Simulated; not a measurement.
# La2Pd6Ge6, r2SCAN: a self-consistent calculation at fixed positions

Program: an electronic-structure code (development build), plane waves with its own PAW datasets. The cell is disordered. It was generated, and needn't be a real material.

## Input

Lengths are in Å, energies in eV and positions fractional. Keys for the starting density, mixing and convergence are left out.

```yaml
crystal:
  lattice:
    - [6.111542, -0.064137, 0.223344]
    - [-0.037621, 7.403459, -1.167221]
    - [-0.629906, -0.230273, 5.92057]
  atoms:
    - { symbol: La, position: [0.706635, 0.77218, 0.474653] }
    - { symbol: La, position: [0.656248, 0.466993, 0.832621] }
    - { symbol: Pd, position: [0.223823, 0.314917, 0.953065] }
    - { symbol: Pd, position: [0.22133, 0.65003, 0.287831] }
    - { symbol: Pd, position: [0.917718, 0.38208, 0.242064] }
    - { symbol: Pd, position: [0.127328, 0.503329, 0.638764] }
    - { symbol: Pd, position: [0.492006, 0.053751, 0.8234] }
    - { symbol: Pd, position: [0.419433, 0.34086, 0.362587] }
    - { symbol: Ge, position: [0.107864, 0.824582, 0.84504] }
    - { symbol: Ge, position: [0.173351, 0.96837, 0.529504] }
    - { symbol: Ge, position: [0.901267, 0.095965, 0.852518] }
    - { symbol: Ge, position: [0.79758, 0.167586, 0.487799] }
    - { symbol: Ge, position: [0.458121, 0.803789, 0.046516] }
    - { symbol: Ge, position: [0.949531, 0.964142, 0.184503] }
kpoints:
  mp_grid: { grid: [3, 3, 3], shift: [0.5, 0.5, 0.5] }
magnetization:
  spin_polarized: false
scf:
  occupations: { method: fermi_dirac }
  lower_state_search: "off"
hamiltonian:
  pseudopotentials: { kind: paw }
  xc: r2scan
basis:
  ecutwfc: 500
```

## Result

- Free energy: -80261.4564 eV per cell, -5732.9612 eV per atom (its zero depends on the PAW datasets)
- Energy extrapolated to zero smearing: -80261.3422 eV per cell
- Valence electrons: 214
- k-points at the start of the run: 14
- Spin: not polarised

Electrons near each atom are the smooth valence density's integral over a sphere (radii in Å: La 1.40, Pd 1.40, Ge 1.40). The spheres may overlap, only waves up to 11 Å⁻¹ are summed, and the values aren't ionic charges.

| Atom | Electrons |
|---|---|
| La 1 | 8.32 |
| La 2 | 8.26 |
| Pd 3 | 17.46 |
| Pd 4 | 17.40 |
| Pd 5 | 17.38 |
| Pd 6 | 17.41 |
| Pd 7 | 17.48 |
| Pd 8 | 17.21 |
| Ge 9 | 13.37 |
| Ge 10 | 13.20 |
| Ge 11 | 13.43 |
| Ge 12 | 13.21 |
| Ge 13 | 13.14 |
| Ge 14 | 13.33 |

Long-wave Fourier components of the smooth valence density, as its integral over the cell times exp(-iG·r), in electrons:

| h k l | d, Å | Re | Im |
|---|---|---|---|
| 0 1 0 | 7.351 | 6.39 | -14.5 |
| 1 0 0 | 6.098 | 23.0 | -28.1 |
| 0 0 1 | 5.831 | 1.49 | -0.19 |
| 0 1 -1 | 5.073 | 8.94 | -18.6 |
| 1 -1 0 | 4.776 | -16.1 | 19.8 |
| 1 1 0 | 4.614 | 16.2 | 17.4 |
| 1 0 -1 | 4.380 | -9.55 | -0.91 |
| 0 1 1 | 4.189 | 15.8 | 24.4 |
| 1 0 1 | 4.066 | -3.61 | -8.38 |
| 1 1 -1 | 3.980 | -8.47 | 0.60 |
| 1 -1 1 | 3.825 | 16.3 | 4.07 |
| 0 2 0 | 3.675 | 9.02 | 22.3 |
| 1 -1 -1 | 3.578 | -4.13 | 12.7 |
| 0 2 -1 | 3.424 | -29.0 | -8.26 |

This state isn't known to be the ground state.
